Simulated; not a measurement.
# Ba2Ti2O6, r2SCAN: a self-consistent calculation at fixed positions

Program: an electronic-structure code (development build), plane waves with its own PAW datasets. The cell matches entry 9015616 of the Crystallography Open Database, at 0.989 times its volume per atom.

## Input

Lengths are in Å, energies in eV and positions fractional. Keys for the starting density, mixing and convergence are left out.

```yaml
crystal:
  lattice:
    - [4.00026829, 3.98931717, 0.0]
    - [0.02186238, 4.00021847, 3.98930721]
    - [4.00026829, 0.0109013, 3.98930721]
  atoms:
    - { symbol: Ba, position: [0.0, 0.0, 0.0] }
    - { symbol: Ba, position: [0.5, 0.5, 0.5] }
    - { symbol: Ti, position: [0.24235, 0.24235, 0.24235] }
    - { symbol: Ti, position: [0.74235, 0.74235, 0.74235] }
    - { symbol: O, position: [0.49965, 0.00915, 0.00915] }
    - { symbol: O, position: [0.99965, 0.50915, 0.50915] }
    - { symbol: O, position: [0.00915, 0.49965, 0.00915] }
    - { symbol: O, position: [0.50915, 0.99965, 0.50915] }
    - { symbol: O, position: [0.00915, 0.00915, 0.49965] }
    - { symbol: O, position: [0.50915, 0.50915, 0.99965] }
kpoints:
  mp_grid: { grid: [4, 4, 4], shift: [0.5, 0.5, 0.5] }
magnetization:
  spin_polarized: false
scf:
  occupations: { method: fermi_dirac }
hamiltonian:
  pseudopotentials: { kind: paw }
  xc: r2scan
basis:
  ecutwfc: 500
```

## Result

- Free energy: -20367.6344 eV per cell, -2036.7634 eV per atom (its zero depends on the PAW datasets)
- Energy extrapolated to zero smearing: -20367.6344 eV per cell
- Valence electrons: 80
- k-points at the start of the run: 10
- Spin: not polarised

Electrons near each atom are the smooth valence density's integral over a sphere (radii in Å: Ba 1.40, Ti 1.40, O 0.95). The spheres may overlap, only waves up to 11 Å⁻¹ are summed, and the values aren't ionic charges.

| Atom | Electrons |
|---|---|
| Ba 1 | 7.44 |
| Ba 2 | 7.44 |
| Ti 3 | 11.97 |
| Ti 4 | 11.97 |
| O 5 | 5.76 |
| O 6 | 5.76 |
| O 7 | 5.76 |
| O 8 | 5.76 |
| O 9 | 5.76 |
| O 10 | 5.76 |

Long-wave Fourier components of the smooth valence density, as its integral over the cell times exp(-iG·r), in electrons:

| h k l | d, Å | Re | Im |
|---|---|---|---|
| 1 0 1 | 3.989 | -17.0 | -1.74 |
| 1 1 0 | 3.989 | -17.0 | -1.74 |
| 0 1 1 | 3.989 | -17.0 | -1.74 |
| 1 1 2 | 2.825 | 10.9 | 4.70 |
| 1 2 1 | 2.825 | 10.9 | 4.70 |
| 2 1 1 | 2.825 | 10.9 | 4.70 |
| 0 1 -1 | 2.817 | 10.9 | 0.00 |
| 1 0 -1 | 2.817 | 10.9 | 0.00 |
| 1 -1 0 | 2.817 | 10.9 | 0.00 |
| 2 2 2 | 2.309 | 14.1 | -8.26 |
| 0 0 2 | 2.301 | 14.1 | -2.76 |
| 0 2 0 | 2.301 | 14.1 | -2.76 |
| 2 0 0 | 2.301 | 14.1 | -2.76 |
| 2 0 2 | 1.995 | 29.2 | -0.98 |

This state isn't known to be the ground state.
